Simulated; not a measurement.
# Os2C2O6, PBE with on-site exact exchange: a self-consistent calculation at fixed positions

Program: an electronic-structure code (development build), plane waves with its own PAW datasets. The cell is a known structure type with other elements put in, at an estimated volume. It was generated, and needn't be a real material.

## Input

Lengths are in Å, energies in eV and positions fractional. Keys for the starting density, mixing and convergence are left out.

```yaml
crystal:
  lattice:
    - [4.80561457, 0.0, 0.0]
    - [-2.40280678, 4.16178716, 0.0]
    - [0.0, -2.77452074, 5.14153697]
  atoms:
    - { symbol: Os, position: [0.0, 0.0, 0.0] }
    - { symbol: Os, position: [0.5, 0.0, 0.5] }
    - { symbol: C, position: [0.25, 0.5, 0.75] }
    - { symbol: C, position: [0.75, 0.5, 0.25] }
    - { symbol: O, position: [0.9734, 0.2234, 0.75] }
    - { symbol: O, position: [0.5266, 0.5, 0.75] }
    - { symbol: O, position: [0.25, 0.7766, 0.75] }
    - { symbol: O, position: [0.0266, 0.7766, 0.25] }
    - { symbol: O, position: [0.4734, 0.5, 0.25] }
    - { symbol: O, position: [0.75, 0.2234, 0.25] }
kpoints:
  mp_grid: { grid: [5, 5, 4], shift: [0.0, 0.0, 0.5] }
magnetization:
  spin_polarized: false
scf:
  occupations: { method: fermi_dirac }
hamiltonian:
  pseudopotentials: { kind: paw }
  xc: pbe
  hubbard:
    projectors: all-electron-ortho-atomic
    sites: [{ species: Os, l: d, exx: { coeff: 0.34 } }]
basis:
  ecutwfc: 420
```

## Result

- Free energy: -26649.9025 eV per cell, -2664.9903 eV per atom (its zero depends on the PAW datasets)
- Energy extrapolated to zero smearing: -26649.9025 eV per cell
- Valence electrons: 76
- k-points at the start of the run: 30
- Spin: not polarised

Electrons near each atom are the smooth valence density's integral over a sphere (radii in Å: Os 1.40, C 1.06, O 0.95). The spheres may overlap, only waves up to 11 Å⁻¹ are summed, and the values aren't ionic charges.

| Atom | Electrons |
|---|---|
| Os 1 | 14.67 |
| Os 2 | 14.67 |
| C 3 | 5.48 |
| C 4 | 5.48 |
| O 5 | 5.92 |
| O 6 | 5.92 |
| O 7 | 5.92 |
| O 8 | 5.92 |
| O 9 | 5.92 |
| O 10 | 5.92 |

Eigenvalues of the Hubbard occupation matrices (for one spin):

- Os 1 5d: 0.20 0.20 0.97 0.97 0.97
- Os 2 5d: 0.20 0.20 0.97 0.97 0.97

Long-wave Fourier components of the smooth valence density, as its integral over the cell times exp(-iG·r), in electrons:

| h k l | d, Å | Re | Im |
|---|---|---|---|
| 0 1 0 | 3.663 | 10.0 | 0.00 |
| 1 0 -1 | 3.663 | 10.0 | 0.00 |
| 1 -1 1 | 3.663 | 10.0 | 0.00 |
| 0 1 -2 | 2.829 | 26.4 | 0.00 |
| 1 -1 -1 | 2.829 | 26.4 | 0.00 |
| 1 0 1 | 2.829 | 26.4 | 0.00 |
| 0 0 2 | 2.571 | -11.6 | 0.00 |
| 1 1 -1 | 2.403 | 7.42 | 0.00 |
| 1 -2 1 | 2.403 | 7.42 | 0.00 |
| 2 -1 0 | 2.403 | 7.42 | 0.00 |
| 1 -2 0 | 2.177 | -15.2 | 0.00 |
| 1 -2 2 | 2.177 | 15.2 | 0.00 |
| 1 1 0 | 2.177 | 15.2 | 0.00 |
| 1 1 -2 | 2.177 | -15.2 | 0.00 |

This state isn't known to be the ground state.
